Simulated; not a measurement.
# Ta2F9LaBa3, r2SCAN: a self-consistent calculation at fixed positions

Program: an electronic-structure code (development build), plane waves with its own PAW datasets. The cell is a known structure type with other elements put in, at an estimated volume. It was generated, and needn't be a real material.

## Input

Lengths are in Å, energies in eV and positions fractional. Keys for the starting density, mixing and convergence are left out.

```yaml
crystal:
  lattice:
    - [3.03577, 5.258106, 0.0]
    - [-3.03577, 5.258106, 0.0]
    - [0.0, 0.0, 7.622588]
  atoms:
    - { symbol: Ta, position: [0.3333, 0.3334, 0.1667] }
    - { symbol: Ta, position: [0.6667, 0.6666, 0.8333] }
    - { symbol: F, position: [0.1667, 0.6666, 0.3333] }
    - { symbol: F, position: [0.1667, 0.1667, 0.3333] }
    - { symbol: F, position: [0.6666, 0.1667, 0.3333] }
    - { symbol: F, position: [0.8333, 0.3334, 0.6667] }
    - { symbol: F, position: [0.3334, 0.8333, 0.6667] }
    - { symbol: F, position: [0.8333, 0.8333, 0.6667] }
    - { symbol: La, position: [0.0, 0.0, 0.5] }
    - { symbol: Ba, position: [0.0, 0.0, 0.0] }
    - { symbol: F, position: [0.5, 0.5, 0.0] }
    - { symbol: F, position: [0.0, 0.5, 0.0] }
    - { symbol: F, position: [0.5, 0.0, 0.0] }
    - { symbol: Ba, position: [0.3333, 0.3334, 0.6667] }
    - { symbol: Ba, position: [0.6667, 0.6666, 0.3333] }
kpoints:
  mp_grid: { grid: [4, 4, 3], shift: [0.0, 0.0, 0.5] }
magnetization:
  spin_polarized: false
scf:
  occupations: { method: fermi_dirac }
  lower_state_search: "off"
hamiltonian:
  pseudopotentials: { kind: paw }
  xc: r2scan
basis:
  ecutwfc: 500
```

## Result

- Free energy: -51340.1823 eV per cell, -3422.6788 eV per atom (its zero depends on the PAW datasets)
- Energy extrapolated to zero smearing: -51339.9010 eV per cell
- Valence electrons: 130
- k-points at the start of the run: 17
- Spin: not polarised

Electrons near each atom are the smooth valence density's integral over a sphere (radii in Å: Ta 1.40, F 0.96, La 1.40, Ba 1.40). The spheres may overlap, only waves up to 11 Å⁻¹ are summed, and the values aren't ionic charges.

| Atom | Electrons |
|---|---|
| Ta 1 | 11.43 |
| Ta 2 | 11.43 |
| F 3 | 6.80 |
| F 4 | 6.80 |
| F 5 | 6.80 |
| F 6 | 6.80 |
| F 7 | 6.80 |
| F 8 | 6.80 |
| La 9 | 8.80 |
| Ba 10 | 7.41 |
| F 11 | 6.76 |
| F 12 | 6.76 |
| F 13 | 6.76 |
| Ba 14 | 7.44 |
| Ba 15 | 7.44 |

Long-wave Fourier components of the smooth valence density, as its integral over the cell times exp(-iG·r), in electrons:

| h k l | d, Å | Re | Im |
|---|---|---|---|
| 0 0 1 | 7.623 | 2.45 | 0.00 |
| 0 1 0 | 5.258 | -2.64 | 0.00 |
| 1 1 0 | 5.258 | -2.62 | 0.00 |
| 1 0 0 | 5.258 | -2.62 | 0.00 |
| 0 1 1 | 4.328 | -26.6 | 0.00 |
| 0 1 -1 | 4.328 | 2.62 | 0.00 |
| 1 0 1 | 4.328 | -26.6 | 0.00 |
| 1 0 -1 | 4.328 | 2.63 | 0.00 |
| 1 1 1 | 4.328 | 2.63 | 0.00 |
| 1 1 -1 | 4.328 | -26.6 | 0.00 |
| 0 0 2 | 3.811 | -2.68 | 0.00 |
| 0 1 2 | 3.086 | -2.50 | 0.00 |
| 0 1 -2 | 3.086 | 12.4 | 0.00 |
| 1 1 2 | 3.086 | 12.4 | 0.00 |

This state isn't known to be the ground state.
